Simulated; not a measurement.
# Fe4O4Cl4, PBE +U: a self-consistent calculation at fixed positions

Program: an electronic-structure code (development build), plane waves with its own PAW datasets. The cell matches entry 9009191 of the Crystallography Open Database, at 1.004 times its volume per atom.

## Input

Lengths are in Å, energies in eV and positions fractional. Keys for the starting density, mixing and convergence are left out.

```yaml
crystal:
  lattice:
    - [3.75466506, 0.0, 7.65951673]
    - [0.0, 3.30410525, 0.0]
    - [3.75466506, 0.0, -7.65951673]
  atoms:
    - { symbol: Fe, position: [0.0485, 0.5, 0.9515] }
    - { symbol: Fe, position: [0.5485, 0.5, 0.4515] }
    - { symbol: Fe, position: [0.2015, 0.0, 0.2985] }
    - { symbol: Fe, position: [0.7015, 0.0, 0.7985] }
    - { symbol: O, position: [0.4585, 0.0, 0.5415] }
    - { symbol: O, position: [0.9585, 0.0, 0.0415] }
    - { symbol: O, position: [0.2915, 0.5, 0.2085] }
    - { symbol: O, position: [0.7915, 0.5, 0.7085] }
    - { symbol: Cl, position: [0.1525, 0.0, 0.8475] }
    - { symbol: Cl, position: [0.6525, 0.0, 0.3475] }
    - { symbol: Cl, position: [0.0975, 0.5, 0.4025] }
    - { symbol: Cl, position: [0.5975, 0.5, 0.9025] }
kpoints:
  mp_grid: { grid: [3, 5, 3], shift: [0.0, 0.5, 0.0] }
magnetization:
  spin_polarized: true
scf:
  occupations: { method: fermi_dirac, width: 0.137 }
hamiltonian:
  pseudopotentials: { kind: paw }
  xc: pbe
  hubbard:
    projectors: all-electron-ortho-atomic
    sites: [{ species: Fe, l: d, u_eff: 3.75 }]
basis:
  ecutwfc: 420
```

## Result

- Free energy: -24503.7360 eV per cell, -2041.9780 eV per atom (its zero depends on the PAW datasets)
- Energy extrapolated to zero smearing: -24503.7326 eV per cell
- Valence electrons: 116
- k-points at the start of the run: 23 (the crystal's symmetry wasn't imposed)
- Spin: collinear
- Total spin moment of the cell: about 0.0 μB

Electrons near each atom are the smooth valence density's integral over a sphere (radii in Å: Fe 1.40, O 0.95, Cl 1.28). The spheres may overlap, only waves up to 11 Å⁻¹ are summed, and the values aren't ionic charges. The spin moments are the program's own, from other spheres that don't overlap.

| Atom | Electrons | Spin moment, μB |
|---|---|---|
| Fe 1 | 15.99 | 3.67 |
| Fe 2 | 15.99 | -3.67 |
| Fe 3 | 15.99 | 3.67 |
| Fe 4 | 15.99 | -3.67 |
| O 5 | 5.77 | -0.16 |
| O 6 | 5.77 | 0.16 |
| O 7 | 5.77 | 0.16 |
| O 8 | 5.77 | -0.16 |
| Cl 9 | 6.30 | 0.20 |
| Cl 10 | 6.30 | -0.20 |
| Cl 11 | 6.30 | 0.20 |
| Cl 12 | 6.30 | -0.20 |

Long-wave Fourier components of the smooth valence density, as its integral over the cell times exp(-iG·r), in electrons:

| h k l | d, Å | Re | Im |
|---|---|---|---|
| 1 0 -1 | 7.660 | 60.1 | 0.00 |
| 2 0 -2 | 3.830 | 13.1 | 0.00 |
| 0 0 2 | 3.371 | 0.00 | 32.7 |
| 2 0 0 | 3.371 | 0.00 | -32.7 |
| 1 1 -1 | 3.034 | 0.00 | 21.2 |
| 1 -1 -1 | 3.034 | 0.00 | 21.2 |
| 1 0 -3 | 2.681 | 0.00 | -17.8 |
| 3 0 -1 | 2.681 | 0.00 | -17.8 |
| 3 0 -3 | 2.553 | -1.17 | 0.00 |
| 2 1 -2 | 2.502 | 0.00 | 57.5 |
| 2 -1 -2 | 2.502 | 0.00 | 57.5 |
| 1 1 1 | 2.480 | -14.1 | 0.00 |
| 1 -1 1 | 2.480 | -14.1 | 0.00 |
| 0 1 2 | 2.360 | -21.5 | 0.00 |

This state isn't known to be the ground state.
